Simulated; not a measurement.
# Fe2Si2Ru4As2B2O8, r2SCAN: a self-consistent calculation at fixed positions

Program: an electronic-structure code (development build), plane waves with its own PAW datasets. The cell is a stack of two films. It was generated, and needn't be a real material.

## Input

Lengths are in Å, energies in eV and positions fractional. Keys for the starting density, mixing and convergence are left out.

```yaml
crystal:
  lattice:
    - [4.425805, 0.004125, -0.000563]
    - [2.209233, -3.92406, 0.010233]
    - [-0.00197, -0.041367, 15.347808]
  atoms:
    - { symbol: Fe, position: [0.591149, 0.033123, 0.071582] }
    - { symbol: Fe, position: [0.903624, 0.366407, 0.278388] }
    - { symbol: Si, position: [0.269847, 0.704294, 0.170276] }
    - { symbol: Si, position: [0.579503, 0.031644, 0.396183] }
    - { symbol: Ru, position: [0.925301, 0.365516, 0.131805] }
    - { symbol: Ru, position: [0.275117, 0.67824, 0.321077] }
    - { symbol: Ru, position: [0.255694, 0.702708, 0.036159] }
    - { symbol: Ru, position: [0.596783, 0.015862, 0.22606] }
    - { symbol: As, position: [0.660749, 0.684406, 0.471689] }
    - { symbol: As, position: [0.341004, 0.326035, 0.740828] }
    - { symbol: B, position: [0.32736, 0.385968, 0.536811] }
    - { symbol: B, position: [0.055979, 0.940621, 0.805767] }
    - { symbol: O, position: [0.94681, 0.63283, 0.546468] }
    - { symbol: O, position: [0.672524, 0.224344, 0.822106] }
    - { symbol: O, position: [0.333879, 0.070373, 0.503189] }
    - { symbol: O, position: [0.995678, 0.700978, 0.765416] }
    - { symbol: O, position: [0.534797, 0.424589, 0.465769] }
    - { symbol: O, position: [0.230255, 0.034988, 0.742573] }
    - { symbol: O, position: [0.534942, 0.335345, 0.628668] }
    - { symbol: O, position: [0.179035, 0.958925, 0.902563] }
kpoints:
  mp_grid: { grid: [5, 5, 2], shift: [0.5, 0.0, 0.5] }
magnetization:
  spin_polarized: false
scf:
  occupations: { method: fermi_dirac }
  lower_state_search: "off"
hamiltonian:
  pseudopotentials: { kind: paw }
  xc: r2scan
basis:
  ecutwfc: 500
```

## Result

- Free energy: -48387.0329 eV per cell, -2419.3516 eV per atom (its zero depends on the PAW datasets)
- Energy extrapolated to zero smearing: -48386.8330 eV per cell
- Valence electrons: 188
- k-points at the start of the run: 25
- Spin: not polarised

Electrons near each atom are the smooth valence density's integral over a sphere (radii in Å: Fe 1.40, Si 1.40, Ru 1.40, As 1.40, B 1.15, O 0.95). The spheres may overlap, only waves up to 11 Å⁻¹ are summed, and the values aren't ionic charges.

| Atom | Electrons |
|---|---|
| Fe 1 | 15.61 |
| Fe 2 | 15.85 |
| Si 3 | 4.29 |
| Si 4 | 4.72 |
| Ru 5 | 15.16 |
| Ru 6 | 15.21 |
| Ru 7 | 15.14 |
| Ru 8 | 15.19 |
| As 9 | 17.63 |
| As 10 | 16.16 |
| B 11 | 4.35 |
| B 12 | 4.86 |
| O 13 | 5.98 |
| O 14 | 5.75 |
| O 15 | 6.02 |
| O 16 | 6.01 |
| O 17 | 6.23 |
| O 18 | 6.07 |
| O 19 | 5.66 |
| O 20 | 5.58 |

Long-wave Fourier components of the smooth valence density, as its integral over the cell times exp(-iG·r), in electrons:

| h k l | d, Å | Re | Im |
|---|---|---|---|
| 0 0 1 | 15.348 | 0.87 | -31.8 |
| 0 0 2 | 7.674 | -15.1 | -12.5 |
| 0 0 3 | 5.116 | -13.0 | -25.0 |
| 0 1 0 | 3.926 | -5.33 | -3.86 |
| 1 0 0 | 3.859 | -16.7 | -4.89 |
| 1 1 0 | 3.853 | -5.64 | 5.63 |
| 0 0 4 | 3.837 | 36.8 | -26.7 |
| 0 1 1 | 3.808 | 29.9 | -0.88 |
| 0 1 -1 | 3.799 | 13.2 | -8.62 |
| 1 0 -1 | 3.745 | -10.8 | -5.35 |
| 1 0 1 | 3.740 | 30.6 | -7.82 |
| 1 1 1 | 3.739 | -9.76 | 10.9 |
| 1 1 -1 | 3.734 | 29.1 | 3.68 |
| 0 1 2 | 3.503 | -12.9 | 25.7 |

This state isn't known to be the ground state.
